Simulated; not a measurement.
# Cs2Cu4Br6, r2SCAN: a self-consistent calculation at fixed positions

Program: an electronic-structure code (development build), plane waves with its own PAW datasets. The cell is a known structure type with other elements put in, then strained and with its atoms displaced. It was generated, and needn't be a real material.

## Input

Lengths are in Å, energies in eV and positions fractional. Keys for the starting density, mixing and convergence are left out.

```yaml
crystal:
  lattice:
    - [5.016468, 6.047204, -0.08544]
    - [4.924613, -5.973808, -0.048092]
    - [0.078651, 0.017577, -5.765779]
  atoms:
    - { symbol: Cs, position: [0.690975, 0.326151, 0.776112] }
    - { symbol: Cs, position: [0.304668, 0.706341, 0.269685] }
    - { symbol: Cu, position: [0.877142, 0.85744, 0.018657] }
    - { symbol: Cu, position: [0.182015, 0.160633, 0.471393] }
    - { symbol: Cu, position: [0.163191, 0.179616, 0.961997] }
    - { symbol: Cu, position: [0.814646, 0.858969, 0.46936] }
    - { symbol: Br, position: [0.139805, 0.884468, 0.771861] }
    - { symbol: Br, position: [0.887875, 0.090656, 0.22447] }
    - { symbol: Br, position: [0.582689, 0.795029, 0.760732] }
    - { symbol: Br, position: [0.429676, 0.185061, 0.215884] }
    - { symbol: Br, position: [0.810759, 0.586576, 0.262113] }
    - { symbol: Br, position: [0.171061, 0.395926, 0.747139] }
kpoints:
  mp_grid: { grid: [3, 3, 3], shift: [0.5, 0.5, 0.5] }
magnetization:
  spin_polarized: false
scf:
  occupations: { method: fermi_dirac, width: 0.0148 }
  lower_state_search: "off"
hamiltonian:
  pseudopotentials: { kind: paw }
  xc: r2scan
basis:
  ecutwfc: 500
```

## Result

- Free energy: -54663.8992 eV per cell, -4555.3249 eV per atom (its zero depends on the PAW datasets)
- Energy extrapolated to zero smearing: -54663.8992 eV per cell
- Valence electrons: 136
- k-points at the start of the run: 14
- Spin: not polarised

Electrons near each atom are the smooth valence density's integral over a sphere (radii in Å: Cs 1.40, Cu 1.40, Br 1.40). The spheres may overlap, only waves up to 11 Å⁻¹ are summed, and the values aren't ionic charges.

| Atom | Electrons |
|---|---|
| Cs 1 | 6.70 |
| Cs 2 | 6.68 |
| Cu 3 | 18.72 |
| Cu 4 | 18.36 |
| Cu 5 | 18.80 |
| Cu 6 | 18.61 |
| Br 7 | 6.19 |
| Br 8 | 6.42 |
| Br 9 | 6.13 |
| Br 10 | 6.17 |
| Br 11 | 6.19 |
| Br 12 | 6.43 |

Long-wave Fourier components of the smooth valence density, as its integral over the cell times exp(-iG·r), in electrons:

| h k l | d, Å | Re | Im |
|---|---|---|---|
| 1 0 0 | 7.716 | 34.7 | -2.78 |
| 0 1 0 | 7.604 | 38.5 | -2.45 |
| 1 -1 0 | 6.010 | 64.4 | 0.55 |
| 0 0 1 | 5.764 | 2.93 | -4.23 |
| 1 1 0 | 4.969 | -23.2 | 1.31 |
| 1 0 1 | 4.673 | 12.7 | -3.51 |
| 0 1 1 | 4.631 | 5.63 | -7.46 |
| 1 0 -1 | 4.564 | 0.41 | 0.42 |
| 0 1 -1 | 4.556 | -5.56 | 2.08 |
| 1 -1 1 | 4.172 | -2.05 | -7.64 |
| 1 -1 -1 | 4.148 | 3.52 | -0.16 |
| 2 0 0 | 3.858 | -35.8 | 0.19 |
| 1 1 1 | 3.815 | 14.7 | 3.25 |
| 0 2 0 | 3.802 | -31.0 | 5.71 |

This state isn't known to be the ground state.
